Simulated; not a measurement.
# Mn6Ge6Zr, a composed functional +U: a self-consistent calculation at fixed positions

Program: an electronic-structure code (development build), plane waves with its own PAW datasets. The cell is strained, with displaced atoms. It was generated, and needn't be a real material.

## Input

Lengths are in Å, energies in eV and positions fractional. Keys for the starting density, mixing and convergence are left out.

```yaml
crystal:
  lattice:
    - [2.533784, 4.426995, 0.031901]
    - [-2.557318, 4.440583, 0.024395]
    - [0.011829, 0.051226, 8.157596]
  atoms:
    - { symbol: Mn, position: [0.541298, 0.506237, 0.265566] }
    - { symbol: Mn, position: [0.500862, 0.998051, 0.251076] }
    - { symbol: Mn, position: [0.019855, 0.480529, 0.252635] }
    - { symbol: Mn, position: [0.01913, 0.484972, 0.743334] }
    - { symbol: Mn, position: [0.493219, 0.963261, 0.734772] }
    - { symbol: Mn, position: [0.48208, 0.486584, 0.762238] }
    - { symbol: Ge, position: [0.306553, 0.354276, 0.50383] }
    - { symbol: Ge, position: [0.67912, 0.648521, 0.532255] }
    - { symbol: Zr, position: [0.031545, 0.984484, 0.501966] }
    - { symbol: Ge, position: [0.010047, 0.966253, 0.143029] }
    - { symbol: Ge, position: [0.993999, 0.9732, 0.846408] }
    - { symbol: Ge, position: [0.320056, 0.314593, 0.000238] }
    - { symbol: Ge, position: [0.662385, 0.657351, 0.997754] }
kpoints:
  mp_grid: { grid: [4, 4, 3], shift: [0.5, 0.5, 0.5] }
magnetization:
  spin_polarized: false
scf:
  occupations: { method: fermi_dirac }
  lower_state_search: "off"
hamiltonian:
  pseudopotentials: { kind: paw }
  xc: { exchange: r2scan, correlation: pbesol }
  hubbard:
    projectors: all-electron-ortho-atomic
    sites: [{ species: Mn, l: d, u_eff: 3.08 }]
basis:
  ecutwfc: 500
```

## Result

- Free energy: -53477.0470 eV per cell, -4113.6190 eV per atom (its zero depends on the PAW datasets)
- Energy extrapolated to zero smearing: -53476.9251 eV per cell
- Valence electrons: 186
- k-points at the start of the run: 24
- Spin: not polarised

Electrons near each atom are the smooth valence density's integral over a sphere (radii in Å: Mn 1.40, Ge 1.40, Zr 1.40). The spheres may overlap, only waves up to 11 Å⁻¹ are summed, and the values aren't ionic charges.

| Atom | Electrons |
|---|---|
| Mn 1 | 14.79 |
| Mn 2 | 14.81 |
| Mn 3 | 14.89 |
| Mn 4 | 15.12 |
| Mn 5 | 15.09 |
| Mn 6 | 15.00 |
| Ge 7 | 13.47 |
| Ge 8 | 13.66 |
| Zr 9 | 9.91 |
| Ge 10 | 13.15 |
| Ge 11 | 13.19 |
| Ge 12 | 13.21 |
| Ge 13 | 13.16 |

Eigenvalues of the Hubbard occupation matrices (for one spin):

- Mn 1 3d: 0.21 0.27 0.75 0.86 0.87
- Mn 2 3d: 0.20 0.27 0.75 0.87 0.88
- Mn 3 3d: 0.24 0.30 0.73 0.86 0.86
- Mn 4 3d: 0.28 0.45 0.66 0.79 0.86
- Mn 5 3d: 0.25 0.35 0.72 0.83 0.85
- Mn 6 3d: 0.23 0.35 0.73 0.78 0.90

Long-wave Fourier components of the smooth valence density, as the integral over the cell of the density times exp(-iG·r), in electrons:

| h k l | d, Å | Re | Im |
|---|---|---|---|
| 0 0 1 | 8.157 | 2.65 | 3.79 |
| 1 1 0 | 4.434 | -18.5 | -3.39 |
| 0 1 0 | 4.425 | -19.1 | 4.09 |
| 1 0 0 | 4.405 | -13.4 | -4.73 |
| 0 0 2 | 4.079 | -27.2 | -3.87 |
| 1 1 1 | 3.916 | 4.36 | 2.43 |
| 0 1 1 | 3.896 | 4.96 | -0.85 |
| 1 0 1 | 3.890 | 6.63 | 0.16 |
| 0 1 -1 | 3.884 | 10.7 | 1.93 |
| 1 1 -1 | 3.875 | 7.69 | 2.43 |
| 1 0 -1 | 3.862 | 2.31 | 1.96 |
| 1 1 2 | 3.021 | -1.69 | 8.03 |
| 1 0 2 | 3.006 | 5.23 | -2.34 |
| 0 1 2 | 3.005 | 4.25 | -4.53 |

This state isn't known to be the ground state. Spin polarisation was switched off, and a magnetic state may lie much lower.
